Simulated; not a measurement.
# Sb4Th2, r2SCAN: a self-consistent calculation at fixed positions

Program: an electronic-structure code (development build), plane waves with its own PAW datasets. The cell is a known structure type with other elements put in, then strained and with its atoms displaced. It was generated, and needn't be a real material.

## Input

Lengths are in Å, energies in eV and positions fractional. Keys for the starting density, mixing and convergence are left out.

```yaml
crystal:
  lattice:
    - [4.417301, 0.00192, 0.025331]
    - [0.00192, 4.428078, -0.020348]
    - [0.052434, -0.042119, 9.390811]
  atoms:
    - { symbol: Sb, position: [0.952369, 0.963698, 0.981722] }
    - { symbol: Sb, position: [0.485493, 0.453895, 0.017115] }
    - { symbol: Sb, position: [0.536746, 0.975649, 0.636954] }
    - { symbol: Sb, position: [0.999952, 0.495271, 0.374998] }
    - { symbol: Th, position: [0.504237, 0.05411, 0.287919] }
    - { symbol: Th, position: [0.032821, 0.516155, 0.697436] }
kpoints:
  mp_grid: { grid: [4, 4, 2], shift: [0.5, 0.0, 0.0] }
magnetization:
  spin_polarized: false
scf:
  occupations: { method: fermi_dirac }
  lower_state_search: "off"
hamiltonian:
  pseudopotentials: { kind: paw }
  xc: r2scan
basis:
  ecutwfc: 500
```

## Result

- Free energy: -52490.2592 eV per cell, -8748.3765 eV per atom (its zero depends on the PAW datasets)
- Energy extrapolated to zero smearing: -52490.2242 eV per cell
- Valence electrons: 84
- k-points at the start of the run: 16
- Spin: not polarised

Electrons near each atom are the smooth valence density's integral over a sphere (radii in Å: Sb 1.40, Th 1.40). The spheres may overlap, only waves up to 11 Å⁻¹ are summed, and the values aren't ionic charges.

| Atom | Electrons |
|---|---|
| Sb 1 | 13.07 |
| Sb 2 | 13.10 |
| Sb 3 | 13.33 |
| Sb 4 | 13.35 |
| Th 5 | 8.47 |
| Th 6 | 8.49 |

Long-wave Fourier components of the smooth valence density, as its integral over the cell times exp(-iG·r), in electrons:

| h k l | d, Å | Re | Im |
|---|---|---|---|
| 0 0 1 | 9.390 | 2.87 | 0.55 |
| 0 0 2 | 4.695 | 9.10 | -0.85 |
| 0 1 0 | 4.428 | -0.33 | -0.84 |
| 1 0 0 | 4.417 | -0.28 | 3.77 |
| 0 1 -1 | 4.019 | 6.18 | -8.44 |
| 1 0 1 | 4.014 | -2.79 | -1.23 |
| 0 1 1 | 3.991 | -3.24 | 6.00 |
| 1 0 -1 | 3.980 | -0.70 | 3.10 |
| 0 1 -2 | 3.236 | -3.10 | 10.4 |
| 1 0 2 | 3.236 | 2.27 | 20.2 |
| 0 1 2 | 3.207 | 0.07 | -10.0 |
| 1 0 -2 | 3.199 | 0.69 | -15.9 |
| 0 0 3 | 3.130 | 37.7 | -0.59 |
| 1 1 0 | 3.129 | -9.59 | 11.2 |

This state isn't known to be the ground state.
